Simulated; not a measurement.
# TeSc, PBEsol: a self-consistent calculation at fixed positions

Program: an electronic-structure code (development build), plane waves with its own PAW datasets. The cell is a known structure type with other elements put in, at an estimated volume. It was generated, and needn't be a real material.

## Input

Lengths are in Å, energies in eV and positions fractional. Keys for the starting density, mixing and convergence are left out.

```yaml
crystal:
  lattice:
    - [0.0, 3.019271, 3.019271]
    - [3.019271, 0.0, 3.019271]
    - [3.019271, 3.019271, 0.0]
  atoms:
    - { symbol: Te, position: [0.5, 0.5, 0.5] }
    - { symbol: Sc, position: [0.0, 0.0, 0.0] }
kpoints:
  mp_grid: { grid: [5, 5, 5], shift: [0.0, 0.0, 0.0] }
magnetization:
  spin_polarized: false
scf:
  occupations: { method: fermi_dirac, width: 0.0101 }
  lower_state_search: "off"
hamiltonian:
  pseudopotentials: { kind: paw }
  xc: pbesol
basis:
  ecutwfc: 420
```

## Result

- Free energy: -9015.0697 eV per cell, -4507.5349 eV per atom (its zero depends on the PAW datasets)
- Energy extrapolated to zero smearing: -9015.0685 eV per cell
- Valence electrons: 27
- k-points at the start of the run: 10
- Spin: not polarised

Electrons near each atom are the smooth valence density's integral over a sphere (radii in Å: Te 1.40, Sc 1.40). The spheres may overlap, only waves up to 11 Å⁻¹ are summed, and the values aren't ionic charges.

| Atom | Electrons |
|---|---|
| Te 1 | 14.22 |
| Sc 2 | 9.42 |

Long-wave Fourier components of the smooth valence density, as the integral over the cell of the density times exp(-iG·r), in electrons:

| h k l | d, Å | Re | Im |
|---|---|---|---|
| 0 0 1 | 3.486 | -3.56 | 0.00 |
| 0 1 0 | 3.486 | -3.56 | 0.00 |
| 1 0 0 | 3.486 | -3.56 | 0.00 |
| 1 1 1 | 3.486 | -3.56 | 0.00 |
| 0 1 1 | 3.019 | 15.7 | 0.00 |
| 1 0 1 | 3.019 | 15.7 | 0.00 |
| 1 1 0 | 3.019 | 15.7 | 0.00 |
| 0 1 -1 | 2.135 | 11.0 | 0.00 |
| 1 0 -1 | 2.135 | 11.0 | 0.00 |
| 1 1 2 | 2.135 | 11.0 | 0.00 |
| 1 2 1 | 2.135 | 11.0 | 0.00 |
| 1 -1 0 | 2.135 | 11.0 | 0.00 |
| 2 1 1 | 2.135 | 11.0 | 0.00 |
| 1 1 -1 | 1.821 | -1.62 | 0.00 |

This state isn't known to be the ground state.
